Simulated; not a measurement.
# Ga4Ti4Co8, PBE: a self-consistent calculation at fixed positions

Program: an electronic-structure code (development build), plane waves with its own PAW datasets. The cell is strained, with displaced atoms. It was generated, and needn't be a real material.

## Input

Lengths are in Å, energies in eV and positions fractional. Keys for the starting density, mixing and convergence are left out.

```yaml
crystal:
  lattice:
    - [-2.876294, 5.765121, 3.008115]
    - [2.897311, -2.77396, 5.820047]
    - [2.985853, 2.922372, 0.029935]
  atoms:
    - { symbol: Ga, position: [0.980885, 0.0051, 0.030465] }
    - { symbol: Ga, position: [0.017416, 0.5198, 0.476801] }
    - { symbol: Ga, position: [0.501411, 0.750023, 0.788355] }
    - { symbol: Ga, position: [0.523366, 0.281376, 0.271479] }
    - { symbol: Ti, position: [0.25422, 0.370841, 0.873986] }
    - { symbol: Ti, position: [0.242075, 0.881707, 0.356183] }
    - { symbol: Ti, position: [0.76195, 0.1201, 0.595004] }
    - { symbol: Ti, position: [0.741332, 0.656505, 0.121654] }
    - { symbol: Co, position: [0.12194, 0.181935, 0.44246] }
    - { symbol: Co, position: [0.10326, 0.711641, 0.920665] }
    - { symbol: Co, position: [0.631997, 0.924173, 0.227996] }
    - { symbol: Co, position: [0.663737, 0.420875, 0.703183] }
    - { symbol: Co, position: [0.391067, 0.543286, 0.31927] }
    - { symbol: Co, position: [0.379618, 0.053408, 0.81629] }
    - { symbol: Co, position: [0.900939, 0.322583, 0.064241] }
    - { symbol: Co, position: [0.887917, 0.83272, 0.523353] }
kpoints:
  mp_grid: { grid: [3, 3, 5], shift: [0.5, 0.0, 0.0] }
magnetization:
  spin_polarized: false
scf:
  occupations: { method: fermi_dirac }
  lower_state_search: "off"
hamiltonian:
  pseudopotentials: { kind: paw }
  xc: pbe
basis:
  ecutwfc: 420
```

## Result

- Free energy: -66145.6180 eV per cell, -4134.1011 eV per atom (its zero depends on the PAW datasets)
- Energy extrapolated to zero smearing: -66145.3863 eV per cell
- Valence electrons: 236
- k-points at the start of the run: 23
- Spin: not polarised

Electrons near each atom are the smooth valence density's integral over a sphere (radii in Å: Ga 1.40, Ti 1.40, Co 1.39). The spheres may overlap, only waves up to 11 Å⁻¹ are summed, and the values aren't ionic charges.

| Atom | Electrons |
|---|---|
| Ga 1 | 12.80 |
| Ga 2 | 12.54 |
| Ga 3 | 12.48 |
| Ga 4 | 12.57 |
| Ti 5 | 11.17 |
| Ti 6 | 11.30 |
| Ti 7 | 11.40 |
| Ti 8 | 11.50 |
| Co 9 | 16.97 |
| Co 10 | 17.00 |
| Co 11 | 17.21 |
| Co 12 | 16.96 |
| Co 13 | 17.10 |
| Co 14 | 16.85 |
| Co 15 | 16.97 |
| Co 16 | 17.24 |

Long-wave Fourier components of the smooth valence density, as the integral over the cell of the density times exp(-iG·r), in electrons:

| h k l | d, Å | Re | Im |
|---|---|---|---|
| 0 1 0 | 6.988 | 3.70 | 1.64 |
| 1 0 0 | 6.748 | 6.81 | 5.29 |
| 1 -1 0 | 5.260 | 5.62 | -0.32 |
| 1 1 0 | 4.530 | 2.92 | 0.70 |
| 0 0 1 | 4.001 | -3.42 | -7.67 |
| 1 0 1 | 3.979 | 3.07 | -2.88 |
| 0 1 1 | 3.575 | -0.76 | 3.03 |
| 0 2 0 | 3.494 | -0.58 | 14.3 |
| 1 -1 1 | 3.491 | 6.69 | -12.7 |
| 1 1 1 | 3.425 | 7.05 | -10.4 |
| 0 1 -1 | 3.378 | -0.58 | 4.47 |
| 2 0 0 | 3.374 | 12.7 | -1.89 |
| 1 -2 0 | 3.310 | 6.30 | 0.73 |
| 2 -1 0 | 3.232 | -4.07 | -2.18 |

This state isn't known to be the ground state. Spin polarisation was switched off, and a magnetic state may lie much lower.
